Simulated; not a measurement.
# CoH3Ca2, a composed functional: a self-consistent calculation at fixed positions

Program: an electronic-structure code (development build), plane waves with its own PAW datasets. The cell is a known structure type with other elements put in, at an estimated volume. It was generated, and needn't be a real material.

## Input

Lengths are in Å, energies in eV and positions fractional. Keys for the starting density, mixing and convergence are left out.

```yaml
crystal:
  lattice:
    - [2.36742, 2.232395, 0.0]
    - [2.36742, -2.232395, 0.0]
    - [1.503906, 0.0, -10.514372]
  atoms:
    - { symbol: Co, position: [0.702, 0.702, 0.495] }
    - { symbol: H, position: [0.183, 0.183, 0.503] }
    - { symbol: H, position: [0.837, 0.837, 0.323] }
    - { symbol: Ca, position: [0.312, 0.312, 0.273] }
    - { symbol: Ca, position: [0.182, 0.182, 0.719] }
    - { symbol: H, position: [0.718, 0.718, 0.662] }
kpoints:
  mp_grid: { grid: [6, 6, 2], shift: [0.5, 0.5, 0.5] }
magnetization:
  spin_polarized: false
scf:
  occupations: { method: fermi_dirac, width: 0.0449 }
  lower_state_search: "off"
hamiltonian:
  pseudopotentials: { kind: paw }
  xc: { exchange: slater, correlation: pbe }
basis:
  ecutwfc: 420
```

## Result

- Free energy: -8580.9586 eV per cell, -1430.1598 eV per atom (its zero depends on the PAW datasets)
- Energy extrapolated to zero smearing: -8580.9435 eV per cell
- Valence electrons: 40
- k-points at the start of the run: 21
- Spin: not polarised

Electrons near each atom are the smooth valence density's integral over a sphere (radii in Å: Co 1.39, H 0.66, Ca 1.40). The spheres may overlap, only waves up to 11 Å⁻¹ are summed, and the values aren't ionic charges.

| Atom | Electrons |
|---|---|
| Co 1 | 16.30 |
| H 2 | 0.50 |
| H 3 | 0.61 |
| Ca 4 | 8.51 |
| Ca 5 | 8.52 |
| H 6 | 0.62 |

Long-wave Fourier components of the smooth valence density, as its integral over the cell times exp(-iG·r), in electrons:

| h k l | d, Å | Re | Im |
|---|---|---|---|
| 0 0 1 | 10.514 | -21.6 | -0.62 |
| 0 0 2 | 5.257 | 0.52 | 0.10 |
| 0 0 3 | 3.505 | -6.22 | -0.52 |
| 0 1 0 | 3.233 | -3.16 | 2.35 |
| 1 0 0 | 3.233 | -3.16 | 2.35 |
| 0 1 1 | 3.179 | 3.55 | -6.29 |
| 1 0 1 | 3.179 | 3.55 | -6.29 |
| 0 1 -1 | 3.009 | 3.05 | -14.2 |
| 1 0 -1 | 3.009 | 3.05 | -14.2 |
| 0 1 2 | 2.882 | -4.73 | 18.5 |
| 1 0 2 | 2.882 | -4.73 | 18.5 |
| 0 1 -2 | 2.641 | -2.46 | 19.9 |
| 1 0 -2 | 2.641 | -2.46 | 19.9 |
| 0 0 4 | 2.629 | 19.3 | 2.09 |

This state isn't known to be the ground state.
